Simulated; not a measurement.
# Na2C4Ag2N4, PBE: a self-consistent calculation at fixed positions

Program: an electronic-structure code (development build), plane waves with its own PAW datasets. The cell is strained, with displaced atoms. It was generated, and needn't be a real material.

## Input

Lengths are in Å, energies in eV and positions fractional. Keys for the starting density, mixing and convergence are left out.

```yaml
crystal:
  lattice:
    - [0.058766, 3.575284, 0.033342]
    - [3.249966, -1.735592, -0.086035]
    - [0.985155, -0.145961, -16.989338]
  atoms:
    - { symbol: Na, position: [0.953686, 0.993409, 0.250871] }
    - { symbol: Na, position: [0.040383, 0.965354, 0.748254] }
    - { symbol: C, position: [0.785671, 0.376052, 0.889076] }
    - { symbol: C, position: [0.403796, 0.621653, 0.610717] }
    - { symbol: C, position: [0.153395, 0.580013, 0.110716] }
    - { symbol: C, position: [0.614444, 0.437604, 0.385565] }
    - { symbol: Ag, position: [0.541157, 0.507612, 0.502222] }
    - { symbol: Ag, position: [0.986345, 0.457414, 0.003672] }
    - { symbol: "N", position: [0.700652, 0.336176, 0.823382] }
    - { symbol: "N", position: [0.371279, 0.668023, 0.679154] }
    - { symbol: "N", position: [0.348139, 0.705131, 0.167877] }
    - { symbol: "N", position: [0.611758, 0.293263, 0.329258] }
kpoints:
  mp_grid: { grid: [6, 6, 1], shift: [0.5, 0.5, 0.0] }
magnetization:
  spin_polarized: false
scf:
  occupations: { method: fermi_dirac }
  lower_state_search: "off"
hamiltonian:
  pseudopotentials: { kind: paw }
  xc: pbe
basis:
  ecutwfc: 420
```

## Result

- Free energy: -20692.5726 eV per cell, -1724.3811 eV per atom (its zero depends on the PAW datasets)
- Energy extrapolated to zero smearing: -20692.5726 eV per cell
- Valence electrons: 92
- k-points at the start of the run: 18
- Spin: not polarised

Electrons near each atom are the smooth valence density's integral over a sphere (radii in Å: Na 1.40, C 1.06, Ag 1.40, N 1.02). The spheres may overlap, only waves up to 11 Å⁻¹ are summed, and the values aren't ionic charges.

| Atom | Electrons |
|---|---|
| Na 1 | 8.30 |
| Na 2 | 8.37 |
| C 3 | 4.63 |
| C 4 | 4.45 |
| C 5 | 4.62 |
| C 6 | 4.75 |
| Ag 7 | 18.19 |
| Ag 8 | 18.31 |
| N 9 | 5.36 |
| N 10 | 5.24 |
| N 11 | 5.28 |
| N 12 | 5.42 |

Long-wave Fourier components of the smooth valence density, as its integral over the cell times exp(-iG·r), in electrons:

| h k l | d, Å | Re | Im |
|---|---|---|---|
| 0 0 1 | 16.962 | 0.07 | 0.01 |
| 0 0 2 | 8.481 | 10.3 | -1.38 |
| 0 0 3 | 5.654 | 0.48 | -1.84 |
| 0 0 4 | 4.241 | 28.5 | -2.43 |
| 0 0 5 | 3.393 | -1.19 | 0.99 |
| 0 1 0 | 3.268 | -26.3 | -0.87 |
| 0 1 1 | 3.258 | -0.91 | -5.58 |
| 1 0 0 | 3.181 | 3.24 | 5.59 |
| 0 1 -1 | 3.163 | 1.55 | -3.47 |
| 1 0 1 | 3.138 | 32.2 | -1.95 |
| 0 1 2 | 3.135 | -21.4 | -3.74 |
| 1 0 -1 | 3.114 | 28.8 | -1.97 |
| 1 -1 0 | 3.092 | 2.96 | -1.54 |
| 1 -1 -1 | 3.072 | -32.9 | 5.07 |

This state isn't known to be the ground state.
